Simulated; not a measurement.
# Yb2Nb4, PBE: a self-consistent calculation at fixed positions

Program: an electronic-structure code (development build), plane waves with its own PAW datasets. The cell is a known structure type with other elements put in, at an estimated volume. It was generated, and needn't be a real material.

## Input

Lengths are in Å, energies in eV and positions fractional. Keys for the starting density, mixing and convergence are left out.

```yaml
crystal:
  lattice:
    - [0.0, 3.844668, 3.844668]
    - [3.844668, 0.0, 3.844668]
    - [3.844668, 3.844668, 0.0]
  atoms:
    - { symbol: Yb, position: [0.0, 0.0, 0.0] }
    - { symbol: Yb, position: [0.25, 0.25, 0.25] }
    - { symbol: Nb, position: [0.625, 0.625, 0.625] }
    - { symbol: Nb, position: [0.125, 0.625, 0.625] }
    - { symbol: Nb, position: [0.625, 0.625, 0.125] }
    - { symbol: Nb, position: [0.625, 0.125, 0.625] }
kpoints:
  mp_grid: { grid: [4, 4, 4], shift: [0.0, 0.0, 0.0] }
magnetization:
  spin_polarized: false
scf:
  occupations: { method: gaussian, width: 0.0147 }
  lower_state_search: "off"
hamiltonian:
  pseudopotentials: { kind: paw }
  xc: pbe
basis:
  ecutwfc: 420
```

## Result

- Free energy: -45795.8439 eV per cell, -7632.6407 eV per atom (its zero depends on the PAW datasets)
- Energy extrapolated to zero smearing: -45795.8434 eV per cell
- Valence electrons: 100
- k-points at the start of the run: 8
- Spin: not polarised

Electrons near each atom are the smooth valence density's integral over a sphere (radii in Å: Yb 1.40, Nb 1.40). The spheres may overlap, only waves up to 11 Å⁻¹ are summed, and the values aren't ionic charges.

| Atom | Electrons |
|---|---|
| Yb 1 | 22.27 |
| Yb 2 | 22.27 |
| Nb 3 | 11.76 |
| Nb 4 | 11.76 |
| Nb 5 | 11.76 |
| Nb 6 | 11.76 |

Long-wave Fourier components of the smooth valence density, as its integral over the cell times exp(-iG·r), in electrons:

| h k l | d, Å | Re | Im |
|---|---|---|---|
| 0 0 1 | 4.439 | 6.29 | -6.29 |
| 0 1 0 | 4.439 | 6.29 | -6.29 |
| 1 0 0 | 4.439 | 6.29 | -6.29 |
| 1 1 1 | 4.439 | 6.29 | 6.29 |
| 0 1 -1 | 2.719 | 30.9 | 0.00 |
| 1 0 -1 | 2.719 | 30.9 | 0.00 |
| 1 1 2 | 2.719 | 30.9 | 0.00 |
| 1 2 1 | 2.719 | 30.9 | 0.00 |
| 1 -1 0 | 2.719 | 30.9 | 0.00 |
| 2 1 1 | 2.719 | 30.9 | 0.00 |
| 0 1 2 | 2.318 | 20.4 | 20.4 |
| 0 2 1 | 2.318 | 20.4 | 20.4 |
| 1 0 2 | 2.318 | 20.4 | 20.4 |
| 1 1 -1 | 2.318 | 20.4 | -20.4 |

This state isn't known to be the ground state.
